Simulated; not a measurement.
# Pb4Mg4Ba2, PBE: a self-consistent calculation at fixed positions

Program: an electronic-structure code (development build), plane waves with its own PAW datasets. The cell matches entry 7222660 of the Crystallography Open Database, at 1.024 times its volume per atom.

## Input

Lengths are in Å, energies in eV and positions fractional. Keys for the starting density, mixing and convergence are left out.

```yaml
crystal:
  lattice:
    - [5.038894, 0.0, 0.0]
    - [0.0, 5.038894, 0.0]
    - [0.0, 0.0, 12.204202]
  atoms:
    - { symbol: Pb, position: [0.0, 0.5, 0.867] }
    - { symbol: Pb, position: [0.5, 0.0, 0.133] }
    - { symbol: Mg, position: [0.0, 0.0, 0.0] }
    - { symbol: Mg, position: [0.5, 0.5, 0.0] }
    - { symbol: Mg, position: [0.0, 0.5, 0.631] }
    - { symbol: Mg, position: [0.5, 0.0, 0.369] }
    - { symbol: Ba, position: [0.0, 0.5, 0.253] }
    - { symbol: Ba, position: [0.5, 0.0, 0.747] }
    - { symbol: Pb, position: [0.0, 0.0, 0.5] }
    - { symbol: Pb, position: [0.5, 0.5, 0.5] }
kpoints:
  mp_grid: { grid: [4, 4, 2], shift: [0.0, 0.0, 0.5] }
magnetization:
  spin_polarized: false
scf:
  occupations: { method: fermi_dirac }
  lower_state_search: "off"
hamiltonian:
  pseudopotentials: { kind: paw }
  xc: pbe
basis:
  ecutwfc: 420
```

## Result

- Free energy: -67223.8712 eV per cell, -6722.3871 eV per atom (its zero depends on the PAW datasets)
- Energy extrapolated to zero smearing: -67223.8301 eV per cell
- Valence electrons: 116
- k-points at the start of the run: 6
- Spin: not polarised

Electrons near each atom are the smooth valence density's integral over a sphere (radii in Å: Pb 1.40, Mg 1.40, Ba 1.40). The spheres may overlap, only waves up to 11 Å⁻¹ are summed, and the values aren't ionic charges.

| Atom | Electrons |
|---|---|
| Pb 1 | 12.17 |
| Pb 2 | 12.17 |
| Mg 3 | 8.84 |
| Mg 4 | 8.84 |
| Mg 5 | 8.93 |
| Mg 6 | 8.93 |
| Ba 7 | 7.34 |
| Ba 8 | 7.34 |
| Pb 9 | 12.10 |
| Pb 10 | 12.10 |

Long-wave Fourier components of the smooth valence density, as its integral over the cell times exp(-iG·r), in electrons:

| h k l | d, Å | Re | Im |
|---|---|---|---|
| 0 0 1 | 12.204 | -2.96 | 0.00 |
| 0 0 2 | 6.102 | 23.1 | 0.00 |
| 0 1 1 | 4.657 | 0.00 | -16.0 |
| 0 1 -1 | 4.657 | 0.00 | 16.0 |
| 1 0 1 | 4.657 | 0.00 | 16.0 |
| 1 0 -1 | 4.657 | 0.00 | -16.0 |
| 0 0 3 | 4.068 | -6.12 | 0.00 |
| 0 1 2 | 3.885 | 0.00 | -3.60 |
| 0 1 -2 | 3.885 | 0.00 | 3.60 |
| 1 0 2 | 3.885 | 0.00 | 3.60 |
| 1 0 -2 | 3.885 | 0.00 | -3.60 |
| 1 1 0 | 3.563 | -8.84 | 0.00 |
| 1 -1 0 | 3.563 | -8.84 | 0.00 |
| 1 1 1 | 3.420 | -3.22 | 0.00 |

This state isn't known to be the ground state.
